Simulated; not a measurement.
# BaB2O11CuCs2I2, PBE: a self-consistent calculation at fixed positions

Program: an electronic-structure code (development build), plane waves with its own PAW datasets. The cell is a stack of two films. It was generated, and needn't be a real material.

## Input

Lengths are in Å, energies in eV and positions fractional. Keys for the starting density, mixing and convergence are left out.

```yaml
crystal:
  lattice:
    - [4.434019, 0.026188, 0.100893]
    - [0.146324, -5.192549, 0.055989]
    - [0.343681, -0.148854, 15.192539]
  atoms:
    - { symbol: Ba, position: [0.525865, 0.290159, 0.335822] }
    - { symbol: B, position: [0.074645, 0.330505, 0.153506] }
    - { symbol: B, position: [0.828675, 0.095651, 0.023708] }
    - { symbol: O, position: [0.94552, 0.304401, 0.062452] }
    - { symbol: O, position: [0.235022, 0.523047, 0.170662] }
    - { symbol: O, position: [0.764069, 0.779759, 0.304196] }
    - { symbol: O, position: [0.036526, 0.161663, 0.215715] }
    - { symbol: O, position: [0.902888, 0.876798, 0.062589] }
    - { symbol: Cu, position: [0.989037, 0.832559, 0.187945] }
    - { symbol: Cs, position: [0.421958, 0.382354, 0.596337] }
    - { symbol: Cs, position: [0.423402, 0.374969, 0.907272] }
    - { symbol: I, position: [0.915677, 0.867701, 0.43675] }
    - { symbol: I, position: [0.910633, 0.866355, 0.749266] }
    - { symbol: O, position: [0.510872, 0.88315, 0.439853] }
    - { symbol: O, position: [0.512044, 0.882017, 0.752484] }
    - { symbol: O, position: [0.920173, 0.878784, 0.623247] }
    - { symbol: O, position: [0.923144, 0.878186, 0.933529] }
    - { symbol: O, position: [0.922528, 0.467781, 0.439621] }
    - { symbol: O, position: [0.927957, 0.458244, 0.750052] }
kpoints:
  mp_grid: { grid: [4, 4, 2], shift: [0.0, 0.5, 0.5] }
magnetization:
  spin_polarized: false
scf:
  occupations: { method: fermi_dirac }
  lower_state_search: "off"
hamiltonian:
  pseudopotentials: { kind: paw }
  xc: pbe
basis:
  ecutwfc: 420
```

## Result

- Free energy: -45487.1511 eV per cell, -2394.0606 eV per atom (its zero depends on the PAW datasets)
- Energy extrapolated to zero smearing: -45487.0739 eV per cell
- Valence electrons: 153
- k-points at the start of the run: 16
- Spin: not polarised

Electrons near each atom are the smooth valence density's integral over a sphere (radii in Å: Ba 1.40, B 1.15, O 0.95, Cu 1.40, Cs 1.40, I 1.40). The spheres may overlap, only waves up to 11 Å⁻¹ are summed, and the values aren't ionic charges.

| Atom | Electrons |
|---|---|
| Ba 1 | 7.38 |
| B 2 | 5.68 |
| B 3 | 4.65 |
| O 4 | 5.92 |
| O 5 | 5.92 |
| O 6 | 5.54 |
| O 7 | 5.97 |
| O 8 | 5.79 |
| Cu 9 | 19.19 |
| Cs 10 | 6.70 |
| Cs 11 | 6.68 |
| I 12 | 15.40 |
| I 13 | 15.56 |
| O 14 | 5.75 |
| O 15 | 5.75 |
| O 16 | 5.59 |
| O 17 | 5.39 |
| O 18 | 5.54 |
| O 19 | 5.48 |

Long-wave Fourier components of the smooth valence density, as its integral over the cell times exp(-iG·r), in electrons:

| h k l | d, Å | Re | Im |
|---|---|---|---|
| 0 0 1 | 15.178 | -5.12 | -15.7 |
| 0 0 2 | 7.589 | -18.1 | -3.21 |
| 0 1 0 | 5.192 | 22.9 | 30.2 |
| 0 0 3 | 5.059 | -13.0 | -23.7 |
| 0 1 1 | 4.944 | -1.34 | -9.12 |
| 0 1 -1 | 4.883 | -1.86 | -6.53 |
| 1 0 0 | 4.430 | 49.5 | 25.3 |
| 0 1 2 | 4.326 | -4.22 | -12.0 |
| 1 0 1 | 4.304 | 8.25 | -22.2 |
| 0 1 -2 | 4.246 | -5.01 | -12.7 |
| 1 0 -1 | 4.202 | 15.3 | 7.85 |
| 1 0 2 | 3.903 | -20.6 | -19.1 |
| 0 0 4 | 3.795 | 9.95 | 31.9 |
| 1 0 -2 | 3.753 | 0.40 | 20.7 |

This state isn't known to be the ground state.
